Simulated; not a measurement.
# LaO6Ba2Ru, PBE: a self-consistent calculation at fixed positions

Program: an electronic-structure code (development build), plane waves with its own PAW datasets. The cell is strained, with displaced atoms. It was generated, and needn't be a real material.

## Input

Lengths are in Å, energies in eV and positions fractional. Keys for the starting density, mixing and convergence are left out.

```yaml
crystal:
  lattice:
    - [3.096624, 2.971455, 4.197043]
    - [3.140348, -3.032024, 4.226369]
    - [6.181045, -0.040282, 0.075202]
  atoms:
    - { symbol: La, position: [0.504073, 0.496555, 0.000175] }
    - { symbol: O, position: [0.20513, 0.78032, 0.287635] }
    - { symbol: O, position: [0.784783, 0.250926, 0.692727] }
    - { symbol: O, position: [0.801882, 0.241692, 0.225484] }
    - { symbol: O, position: [0.19635, 0.730243, 0.807413] }
    - { symbol: Ba, position: [0.757693, 0.699617, 0.296625] }
    - { symbol: Ba, position: [0.270002, 0.253176, 0.735467] }
    - { symbol: Ru, position: [0.002476, 0.993298, 0.51459] }
    - { symbol: O, position: [0.262599, 0.190013, 0.290206] }
    - { symbol: O, position: [0.748711, 0.803858, 0.725039] }
kpoints:
  mp_grid: { grid: [4, 4, 4], shift: [0.5, 0.5, 0.5] }
magnetization:
  spin_polarized: false
scf:
  occupations: { method: fermi_dirac }
  lower_state_search: "off"
hamiltonian:
  pseudopotentials: { kind: paw }
  xc: pbe
basis:
  ecutwfc: 420
```

## Result

- Free energy: -27440.1229 eV per cell, -2744.0123 eV per atom (its zero depends on the PAW datasets)
- Energy extrapolated to zero smearing: -27439.9892 eV per cell
- Valence electrons: 83
- k-points at the start of the run: 32
- Spin: not polarised

Electrons near each atom are the smooth valence density's integral over a sphere (radii in Å: La 1.40, O 0.95, Ba 1.40, Ru 1.40). The spheres may overlap, only waves up to 11 Å⁻¹ are summed, and the values aren't ionic charges.

| Atom | Electrons |
|---|---|
| La 1 | 8.57 |
| O 2 | 5.66 |
| O 3 | 5.71 |
| O 4 | 5.63 |
| O 5 | 5.66 |
| Ba 6 | 7.39 |
| Ba 7 | 7.35 |
| Ru 8 | 15.96 |
| O 9 | 5.69 |
| O 10 | 5.72 |

Long-wave Fourier components of the smooth valence density, as the integral over the cell of the density times exp(-iG·r), in electrons:

| h k l | d, Å | Re | Im |
|---|---|---|---|
| 1 1 1 | 5.012 | -9.61 | 0.91 |
| 0 0 1 | 4.923 | -10.5 | 0.96 |
| 0 1 0 | 4.890 | 7.83 | 0.00 |
| 1 0 0 | 4.857 | 10.8 | 0.16 |
| 0 1 1 | 4.336 | -18.4 | 1.10 |
| 1 0 1 | 4.277 | -17.7 | -1.79 |
| 1 1 0 | 4.173 | 17.7 | 0.02 |
| 1 1 2 | 3.090 | 12.6 | -3.02 |
| 1 2 1 | 3.035 | -12.6 | -2.58 |
| 1 -1 0 | 3.002 | 11.3 | -3.18 |
| 2 1 1 | 2.999 | -12.1 | 0.58 |
| 1 0 -1 | 2.980 | -10.8 | -1.65 |
| 0 1 -1 | 2.975 | -12.1 | 0.67 |
| 1 2 2 | 2.639 | 2.16 | -0.99 |

This state isn't known to be the ground state.
